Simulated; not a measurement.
# Pd2F4, LDA +U with spin-orbit coupling: a self-consistent calculation at fixed positions

Program: an electronic-structure code (development build), plane waves with its own PAW datasets. The cell is a known structure type with other elements put in, at an estimated volume. It was generated, and needn't be a real material.

## Input

Lengths are in Å, energies in eV and positions fractional. Keys for the starting density, mixing and convergence are left out.

```yaml
crystal:
  lattice:
    - [5.17812417, 0.0, 0.0]
    - [0.0, 5.17812417, 0.0]
    - [0.0, 0.0, 3.4038486]
  atoms:
    - { symbol: Pd, position: [0.0, 0.0, 0.0] }
    - { symbol: Pd, position: [0.5, 0.5, 0.5] }
    - { symbol: F, position: [0.304, 0.304, 0.0] }
    - { symbol: F, position: [0.696, 0.696, 0.0] }
    - { symbol: F, position: [0.804, 0.196, 0.5] }
    - { symbol: F, position: [0.196, 0.804, 0.5] }
kpoints:
  mp_grid: { grid: [4, 4, 5], shift: [0.0, 0.0, 0.0] }
magnetization:
  noncollinear: true
  spin_orbit: true
scf:
  occupations: { method: fermi_dirac }
hamiltonian:
  pseudopotentials: { kind: paw_fr }
  xc: lda
  hubbard:
    projectors: all-electron-ortho-atomic
    sites: [{ species: Pd, l: d, u: 1.98, j: 0.45 }]
basis:
  ecutwfc: 420
```

## Result

- Free energy: -16860.9748 eV per cell, -2810.1625 eV per atom (its zero depends on the PAW datasets)
- Energy extrapolated to zero smearing: -16860.9006 eV per cell
- Valence electrons: 64
- k-points at the start of the run: 18
- Spin: spinor wavefunctions, with every site's spin moment under 0.01 μB

Electrons near each atom are the smooth valence density's integral over a sphere (radii in Å: Pd 1.40, F 0.96). The spheres may overlap, only waves up to 11 Å⁻¹ are summed, and the values aren't ionic charges.

| Atom | Electrons |
|---|---|
| Pd 1 | 16.87 |
| Pd 2 | 16.87 |
| F 3 | 6.58 |
| F 4 | 6.58 |
| F 5 | 6.58 |
| F 6 | 6.58 |

Eigenvalues of the Hubbard occupation matrices (spin and orbital together):

- Pd 1 4d: 0.66 0.66 0.67 0.67 0.99 0.99 0.99 0.99 0.99 0.99
- Pd 2 4d: 0.66 0.66 0.67 0.67 0.99 0.99 0.99 0.99 0.99 0.99

Long-wave Fourier components of the smooth valence density, as its integral over the cell times exp(-iG·r), in electrons:

| h k l | d, Å | Re | Im |
|---|---|---|---|
| 1 1 0 | 3.662 | 28.7 | 0.00 |
| 1 -1 0 | 3.662 | 28.7 | 0.00 |
| 0 1 1 | 2.844 | 15.1 | 0.00 |
| 0 1 -1 | 2.844 | 15.1 | 0.00 |
| 1 0 1 | 2.844 | 15.1 | 0.00 |
| 1 0 -1 | 2.844 | 15.1 | 0.00 |
| 0 2 0 | 2.589 | 5.02 | 0.00 |
| 2 0 0 | 2.589 | 5.02 | 0.00 |
| 1 1 1 | 2.493 | -17.1 | 0.00 |
| 1 1 -1 | 2.493 | -17.1 | 0.00 |
| 1 -1 1 | 2.493 | 17.1 | 0.00 |
| 1 -1 -1 | 2.493 | 17.1 | 0.00 |
| 1 2 0 | 2.316 | 10.7 | 0.00 |
| 1 -2 0 | 2.316 | -10.7 | 0.00 |

A later search on this cell and these settings reached a lower state, so the state above isn't the ground state.
